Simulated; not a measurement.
# Co4Si2O8, PBE +U: a self-consistent calculation at fixed positions

Program: an electronic-structure code (development build), plane waves with its own PAW datasets. The cell is a known structure type with other elements put in, at an estimated volume. It was generated, and needn't be a real material.

## Input

Lengths are in Å, energies in eV and positions fractional. Keys for the starting density, mixing and convergence are left out.

```yaml
crystal:
  lattice:
    - [-2.85309312, 0.0, 4.80002104]
    - [2.85309312, 0.0, 4.80002104]
    - [2.85309312, 5.58860035, 0.0]
  atoms:
    - { symbol: Co, position: [0.4816, 0.4816, 0.25] }
    - { symbol: Co, position: [0.7684, 0.7684, 0.25] }
    - { symbol: Co, position: [0.5184, 0.5184, 0.75] }
    - { symbol: Co, position: [0.2316, 0.2316, 0.75] }
    - { symbol: Si, position: [0.125, 0.125, 0.25] }
    - { symbol: Si, position: [0.875, 0.875, 0.75] }
    - { symbol: O, position: [0.3229, 0.1401, 0.0976] }
    - { symbol: O, position: [0.1401, 0.3229, 0.4024] }
    - { symbol: O, position: [0.2623, 0.7747, 0.4024] }
    - { symbol: O, position: [0.7747, 0.2623, 0.0976] }
    - { symbol: O, position: [0.6771, 0.8599, 0.9024] }
    - { symbol: O, position: [0.8599, 0.6771, 0.5976] }
    - { symbol: O, position: [0.7377, 0.2253, 0.5976] }
    - { symbol: O, position: [0.2253, 0.7377, 0.9024] }
kpoints:
  mp_grid: { grid: [4, 4, 3], shift: [0.5, 0.5, 0.0] }
magnetization:
  spin_polarized: true
scf:
  occupations: { method: fermi_dirac }
hamiltonian:
  pseudopotentials: { kind: paw }
  xc: pbe
  hubbard:
    projectors: all-electron-ortho-atomic
    sites:
      - { species: Co, l: d, u_eff: 1.36 }
      - { species: O, l: p, u_eff: 2.96 }
basis:
  ecutwfc: 420
```

## Result

- Free energy: -26306.3365 eV per cell, -1879.0240 eV per atom (its zero depends on the PAW datasets)
- Energy extrapolated to zero smearing: -26306.3341 eV per cell
- Valence electrons: 124
- k-points at the start of the run: 16
- Spin: collinear
- Total spin moment of the cell: about 12.0 μB

Electrons near each atom are the smooth valence density's integral over a sphere (radii in Å: Co 1.39, Si 1.40, O 0.95). The spheres may overlap, only waves up to 11 Å⁻¹ are summed, and the values aren't ionic charges. The spin moments are the program's own, from other spheres that don't overlap.

| Atom | Electrons | Spin moment, μB |
|---|---|---|
| Co 1 | 16.27 | 2.54 |
| Co 2 | 16.27 | 2.54 |
| Co 3 | 16.27 | 2.54 |
| Co 4 | 16.27 | 2.54 |
| Si 5 | 7.10 | 0.01 |
| Si 6 | 7.10 | 0.01 |
| O 7 | 5.87 | 0.10 |
| O 8 | 5.87 | 0.10 |
| O 9 | 5.87 | 0.10 |
| O 10 | 5.87 | 0.10 |
| O 11 | 5.87 | 0.10 |
| O 12 | 5.87 | 0.10 |
| O 13 | 5.87 | 0.10 |
| O 14 | 5.87 | 0.10 |

Long-wave Fourier components of the smooth valence density, as the integral over the cell of the density times exp(-iG·r), in electrons:

| h k l | d, Å | Re | Im |
|---|---|---|---|
| 0 1 0 | 4.492 | -19.5 | 0.00 |
| 0 1 1 | 4.492 | 19.5 | 0.00 |
| 1 0 0 | 4.492 | -19.5 | 0.00 |
| 1 0 -1 | 4.492 | -19.5 | 0.00 |
| 1 1 1 | 3.641 | 4.07 | 0.00 |
| 1 1 -1 | 3.641 | -4.07 | 0.00 |
| 0 1 2 | 2.967 | 5.42 | 0.00 |
| 0 1 -1 | 2.967 | -5.42 | 0.00 |
| 1 0 1 | 2.967 | 5.42 | 0.00 |
| 1 0 -2 | 2.967 | 5.42 | 0.00 |
| 0 0 2 | 2.794 | -37.7 | 0.00 |
| 1 2 0 | 2.708 | -35.2 | 0.00 |
| 1 2 1 | 2.708 | -35.2 | 0.00 |
| 2 1 0 | 2.708 | -35.2 | 0.00 |

This state isn't known to be the ground state.
